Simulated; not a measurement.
# H4, PBE: a self-consistent calculation at fixed positions

Program: an electronic-structure code (development build), plane waves with its own PAW datasets. The cell is a known structure type with other elements put in, then strained and with its atoms displaced. It was generated, and needn't be a real material.

## Input

Lengths are in Å, energies in eV and positions fractional. Keys for the starting density, mixing and convergence are left out.

```yaml
crystal:
  lattice:
    - [1.054344, 1.820033, 0.007843]
    - [-1.057252, 1.821712, 0.00485]
    - [0.009692, 0.023731, 6.860455]
  atoms:
    - { symbol: H, position: [0.979034, 0.009673, 0.981536] }
    - { symbol: H, position: [0.976123, 0.048219, 0.49164] }
    - { symbol: H, position: [0.364162, 0.278607, 0.749766] }
    - { symbol: H, position: [0.636696, 0.695022, 0.25101] }
kpoints:
  mp_grid: { grid: [10, 10, 3], shift: [0.0, 0.5, 0.5] }
magnetization:
  spin_polarized: false
scf:
  occupations: { method: fermi_dirac, width: 0.0274 }
  lower_state_search: "off"
hamiltonian:
  pseudopotentials: { kind: paw }
  xc: pbe
basis:
  ecutwfc: 420
```

## Result

- Free energy: -56.7609 eV per cell, -14.1902 eV per atom (its zero depends on the PAW datasets)
- Energy extrapolated to zero smearing: -56.7588 eV per cell
- Valence electrons: 4
- k-points at the start of the run: 150
- Spin: not polarised

Electrons near each atom are the smooth valence density's integral over a sphere (radii in Å: H 0.66). The spheres may overlap, only waves up to 11 Å⁻¹ are summed, and the values aren't ionic charges.

| Atom | Electrons |
|---|---|
| H 1 | 0.41 |
| H 2 | 0.41 |
| H 3 | 0.41 |
| H 4 | 0.41 |

Long-wave Fourier components of the smooth valence density, as its integral over the cell times exp(-iG·r), in electrons:

| h k l | d, Å | Re | Im |
|---|---|---|---|
| 0 0 1 | 6.860 | -0.01 | 0.06 |
| 0 0 2 | 3.430 | -0.02 | 0.23 |
| 0 0 3 | 2.287 | -0.01 | 0.08 |
| 0 1 0 | 1.828 | 0.36 | -0.11 |
| 1 0 0 | 1.825 | 0.16 | 0.07 |
| 1 1 0 | 1.821 | 0.21 | -0.04 |
| 0 1 1 | 1.767 | 0.44 | 0.10 |
| 1 0 1 | 1.767 | 0.34 | 0.01 |
| 0 1 -1 | 1.766 | -0.42 | -0.01 |
| 1 1 1 | 1.763 | -0.37 | 0.04 |
| 1 0 -1 | 1.762 | -0.33 | -0.02 |
| 1 1 -1 | 1.757 | 0.37 | 0.07 |
| 0 0 4 | 1.715 | 0.80 | 0.13 |
| 1 0 2 | 1.615 | 0.58 | 0.11 |

This state isn't known to be the ground state.
